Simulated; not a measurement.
# Mo2V2O8, a composed functional: a self-consistent calculation at fixed positions

Program: an electronic-structure code (development build), plane waves with its own PAW datasets. The cell is a known structure type with other elements put in, at an estimated volume. It was generated, and needn't be a real material.

## Input

Lengths are in Å, energies in eV and positions fractional. Keys for the starting density, mixing and convergence are left out.

```yaml
crystal:
  lattice:
    - [4.69150283, 0.0, 0.0]
    - [0.0, 5.7248866, 0.0]
    - [-0.04500374, 0.0, 4.94914458]
  atoms:
    - { symbol: Mo, position: [0.0, 0.185, 0.25] }
    - { symbol: Mo, position: [0.0, 0.815, 0.75] }
    - { symbol: V, position: [0.5, 0.67338, 0.25] }
    - { symbol: V, position: [0.5, 0.32662, 0.75] }
    - { symbol: O, position: [0.2179, 0.8928, 0.0646] }
    - { symbol: O, position: [0.7821, 0.8928, 0.4354] }
    - { symbol: O, position: [0.7821, 0.1072, 0.9354] }
    - { symbol: O, position: [0.2179, 0.1072, 0.5646] }
    - { symbol: O, position: [0.2551, 0.3772, 0.1021] }
    - { symbol: O, position: [0.7449, 0.3772, 0.3979] }
    - { symbol: O, position: [0.7449, 0.6228, 0.8979] }
    - { symbol: O, position: [0.2551, 0.6228, 0.6021] }
kpoints:
  mp_grid: { grid: [4, 3, 4], shift: [0.5, 0.5, 0.5] }
magnetization:
  spin_polarized: false
scf:
  occupations: { method: fermi_dirac }
  lower_state_search: "off"
hamiltonian:
  pseudopotentials: { kind: paw }
  xc: { exchange: b88, correlation: pbe }
basis:
  ecutwfc: 420
```

## Result

- Free energy: -20331.0885 eV per cell, -1694.2574 eV per atom (its zero depends on the PAW datasets)
- Energy extrapolated to zero smearing: -20330.8687 eV per cell
- Valence electrons: 102
- k-points at the start of the run: 16
- Spin: not polarised

Electrons near each atom are the smooth valence density's integral over a sphere (radii in Å: Mo 1.40, V 1.40, O 0.95). The spheres may overlap, only waves up to 11 Å⁻¹ are summed, and the values aren't ionic charges.

| Atom | Electrons |
|---|---|
| Mo 1 | 13.94 |
| Mo 2 | 13.94 |
| V 3 | 12.24 |
| V 4 | 12.24 |
| O 5 | 5.75 |
| O 6 | 5.75 |
| O 7 | 5.75 |
| O 8 | 5.75 |
| O 9 | 5.78 |
| O 10 | 5.78 |
| O 11 | 5.78 |
| O 12 | 5.78 |

Long-wave Fourier components of the smooth valence density, as its integral over the cell times exp(-iG·r), in electrons:

| h k l | d, Å | Re | Im |
|---|---|---|---|
| 0 1 0 | 5.725 | 0.26 | 0.00 |
| 1 0 0 | 4.691 | 3.70 | 0.00 |
| 0 1 1 | 3.744 | -3.41 | 0.00 |
| 0 1 -1 | 3.744 | 3.41 | 0.00 |
| 1 1 0 | 3.629 | 19.1 | 0.00 |
| 1 -1 0 | 3.629 | 19.1 | 0.00 |
| 1 1 -1 | 2.936 | 26.9 | 0.00 |
| 1 -1 -1 | 2.936 | -26.9 | 0.00 |
| 1 1 1 | 2.917 | -26.5 | 0.00 |
| 1 -1 1 | 2.917 | 26.5 | 0.00 |
| 0 2 0 | 2.862 | -14.7 | 0.00 |
| 0 2 1 | 2.478 | -5.39 | 0.00 |
| 0 2 -1 | 2.478 | 5.39 | 0.00 |
| 0 0 2 | 2.475 | -11.4 | 0.00 |

This state isn't known to be the ground state.
